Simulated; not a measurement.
# Ba2Te2, PBE: a self-consistent calculation at fixed positions

Program: an electronic-structure code (development build), plane waves with its own PAW datasets. The cell is strained, with displaced atoms. It was generated, and needn't be a real material.

## Input

Lengths are in Å, energies in eV and positions fractional. Keys for the starting density, mixing and convergence are left out.

```yaml
crystal:
  lattice:
    - [-3.567111, 7.0879, 3.537443]
    - [3.538697, -0.002302, 3.513633]
    - [3.5427, 3.534897, -0.006305]
  atoms:
    - { symbol: Ba, position: [0.018104, 0.033915, 0.015025] }
    - { symbol: Ba, position: [0.473959, 0.513328, 0.988998] }
    - { symbol: Te, position: [0.277375, 0.744101, 0.496268] }
    - { symbol: Te, position: [0.715351, 0.185413, 0.570879] }
kpoints:
  mp_grid: { grid: [3, 4, 5], shift: [0.5, 0.0, 0.0] }
magnetization:
  spin_polarized: false
scf:
  occupations: { method: fermi_dirac }
  lower_state_search: "off"
hamiltonian:
  pseudopotentials: { kind: paw }
  xc: pbe
basis:
  ecutwfc: 420
```

## Result

- Free energy: -25865.6253 eV per cell, -6466.4063 eV per atom (its zero depends on the PAW datasets)
- Energy extrapolated to zero smearing: -25865.6252 eV per cell
- Valence electrons: 52
- k-points at the start of the run: 31
- Spin: not polarised

Electrons near each atom are the smooth valence density's integral over a sphere (radii in Å: Ba 1.40, Te 1.40). The spheres may overlap, only waves up to 11 Å⁻¹ are summed, and the values aren't ionic charges.

| Atom | Electrons |
|---|---|
| Ba 1 | 7.31 |
| Ba 2 | 7.40 |
| Te 3 | 14.25 |
| Te 4 | 14.16 |

Long-wave Fourier components of the smooth valence density, as its integral over the cell times exp(-iG·r), in electrons:

| h k l | d, Å | Re | Im |
|---|---|---|---|
| 1 0 0 | 8.194 | -5.78 | -2.35 |
| 0 1 1 | 4.266 | 0.91 | -1.59 |
| 1 0 1 | 4.265 | -0.96 | -2.22 |
| 0 1 0 | 4.247 | 4.19 | 0.29 |
| 2 0 0 | 4.097 | -11.8 | -0.48 |
| 0 0 1 | 4.085 | -12.0 | 4.71 |
| 1 -1 0 | 4.079 | -12.8 | 6.51 |
| 1 1 1 | 4.075 | -13.4 | -2.16 |
| 1 -1 -1 | 3.548 | 29.8 | 1.90 |
| 2 0 1 | 3.540 | 29.3 | -3.20 |
| 1 1 0 | 3.523 | 28.0 | 3.80 |
| 2 -1 0 | 3.252 | 4.32 | -2.34 |
| 1 0 -1 | 3.250 | 8.09 | 1.51 |
| 2 1 1 | 3.240 | 6.27 | -2.82 |

This state isn't known to be the ground state.
